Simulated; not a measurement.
# YS2, PBE: a self-consistent calculation at fixed positions

Program: an electronic-structure code (development build), plane waves with its own PAW datasets. The cell is a crystal's, with a point defect. It was generated, and needn't be a real material.

## Input

Lengths are in Å, energies in eV and positions fractional. Keys for the starting density, mixing and convergence are left out.

```yaml
crystal:
  lattice:
    - [4.131727, -0.02341, 0.073979]
    - [-2.086137, 3.409785, -0.094316]
    - [-1.933441, 1.019863, 7.669092]
  atoms:
    - { symbol: "Y", position: [0.50052, 0.485911, 0.48714] }
    - { symbol: S, position: [0.248903, 0.802751, 0.69169] }
    - { symbol: S, position: [0.778325, 0.258379, 0.295399] }
kpoints:
  mp_grid: { grid: [5, 5, 3], shift: [0.0, 0.0, 0.0] }
magnetization:
  spin_polarized: false
scf:
  occupations: { method: fermi_dirac }
  lower_state_search: "off"
hamiltonian:
  pseudopotentials: { kind: paw }
  xc: pbe
basis:
  ecutwfc: 420
```

## Result

- Free energy: -5656.6348 eV per cell, -1885.5449 eV per atom (its zero depends on the PAW datasets)
- Energy extrapolated to zero smearing: -5656.5747 eV per cell
- Valence electrons: 23
- k-points at the start of the run: 38
- Spin: not polarised

Electrons near each atom are the smooth valence density's integral over a sphere (radii in Å: Y 1.40, S 1.32). The spheres may overlap, only waves up to 11 Å⁻¹ are summed, and the values aren't ionic charges.

| Atom | Electrons |
|---|---|
| Y 1 | 8.82 |
| S 2 | 5.17 |
| S 3 | 5.21 |

Long-wave Fourier components of the smooth valence density, as the integral over the cell of the density times exp(-iG·r), in electrons:

| h k l | d, Å | Re | Im |
|---|---|---|---|
| 0 0 1 | 7.718 | -12.8 | -0.90 |
| 0 0 2 | 3.859 | 0.86 | 0.61 |
| 1 -1 -1 | 3.480 | -5.27 | 1.08 |
| 1 0 0 | 3.479 | -5.41 | -0.02 |
| 1 -1 0 | 3.436 | -0.27 | -1.23 |
| 0 1 0 | 3.377 | -4.95 | -0.74 |
| 1 0 -1 | 3.348 | -0.17 | 0.27 |
| 0 1 1 | 3.231 | -0.16 | 1.85 |
| 1 0 1 | 3.021 | 10.1 | 0.19 |
| 0 1 -1 | 2.972 | 9.58 | -1.00 |
| 1 -1 -2 | 2.961 | 9.62 | -1.17 |
| 1 -1 1 | 2.882 | -2.34 | 0.49 |
| 1 0 -2 | 2.780 | -2.22 | 0.35 |
| 0 1 2 | 2.697 | -2.29 | -1.42 |

This state isn't known to be the ground state.
